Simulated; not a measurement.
# Ag3Te3As3, a composed functional: a self-consistent calculation at fixed positions

Program: an electronic-structure code (development build), plane waves with its own PAW datasets. The cell is a known structure type with other elements put in, at an estimated volume, with no exact symmetry. It was generated, and needn't be a real material.

## Input

Lengths are in Å, energies in eV and positions fractional. Keys for the starting density, mixing and convergence are left out.

```yaml
crystal:
  lattice:
    - [7.56823586, -0.00856978, -0.00044321]
    - [-3.79153948, 6.56363057, -0.00544619]
    - [-0.00026231, -0.00387937, 4.48100952]
  atoms:
    - { symbol: Ag, position: [0.248243, 0.008147, 0.990765] }
    - { symbol: Ag, position: [0.759791, 0.727099, 0.093865] }
    - { symbol: Ag, position: [0.029841, 0.233604, 0.994243] }
    - { symbol: Te, position: [0.600468, 0.982105, 0.45031] }
    - { symbol: Te, position: [0.460009, 0.455931, 0.469334] }
    - { symbol: Te, position: [0.963574, 0.562693, 0.436624] }
    - { symbol: As, position: [0.407755, 0.761788, 0.997396] }
    - { symbol: As, position: [0.666699, 0.28947, 0.979992] }
    - { symbol: As, position: [0.993948, 0.986321, 0.486036] }
kpoints:
  mp_grid: { grid: [3, 3, 4], shift: [0.0, 0.0, 0.5] }
magnetization:
  spin_polarized: false
scf:
  occupations: { method: fermi_dirac, width: 0.0114 }
  lower_state_search: "off"
hamiltonian:
  pseudopotentials: { kind: paw }
  xc:
    exchange: { pbe: { weight: 1.0, kappa: 1.236, mu: 0.1119 } }
    correlation: pbe
basis:
  ecutwfc: 420
```

## Result

- Free energy: -57564.2567 eV per cell, -6396.0285 eV per atom (its zero depends on the PAW datasets)
- Energy extrapolated to zero smearing: -57564.2565 eV per cell
- Valence electrons: 150
- k-points at the start of the run: 18
- Spin: not polarised

Electrons near each atom are the smooth valence density's integral over a sphere (radii in Å: Ag 1.40, Te 1.40, As 1.40). The spheres may overlap, only waves up to 11 Å⁻¹ are summed, and the values aren't ionic charges.

| Atom | Electrons |
|---|---|
| Ag 1 | 17.95 |
| Ag 2 | 18.06 |
| Ag 3 | 17.87 |
| Te 4 | 14.01 |
| Te 5 | 13.90 |
| Te 6 | 13.89 |
| As 7 | 13.86 |
| As 8 | 13.69 |
| As 9 | 13.81 |

Long-wave Fourier components of the smooth valence density, as its integral over the cell times exp(-iG·r), in electrons:

| h k l | d, Å | Re | Im |
|---|---|---|---|
| 1 -1 0 | 6.562 | 10.9 | -2.59 |
| 0 1 0 | 6.559 | 15.2 | 3.65 |
| 1 0 0 | 6.549 | 2.42 | 9.47 |
| 0 0 1 | 4.481 | 21.4 | -17.3 |
| 1 -2 0 | 3.790 | 0.71 | -1.21 |
| 2 -1 0 | 3.784 | 13.1 | -2.88 |
| 1 1 0 | 3.783 | 0.58 | -22.6 |
| 0 1 -1 | 3.703 | -0.82 | -9.16 |
| 1 -1 1 | 3.702 | -5.07 | -8.05 |
| 1 0 -1 | 3.700 | -12.4 | -6.57 |
| 1 -1 -1 | 3.699 | -3.55 | 3.75 |
| 0 1 1 | 3.697 | 21.4 | -2.54 |
| 1 0 1 | 3.696 | 7.96 | -9.00 |
| 2 -2 0 | 3.281 | 9.89 | -1.28 |

This state isn't known to be the ground state.
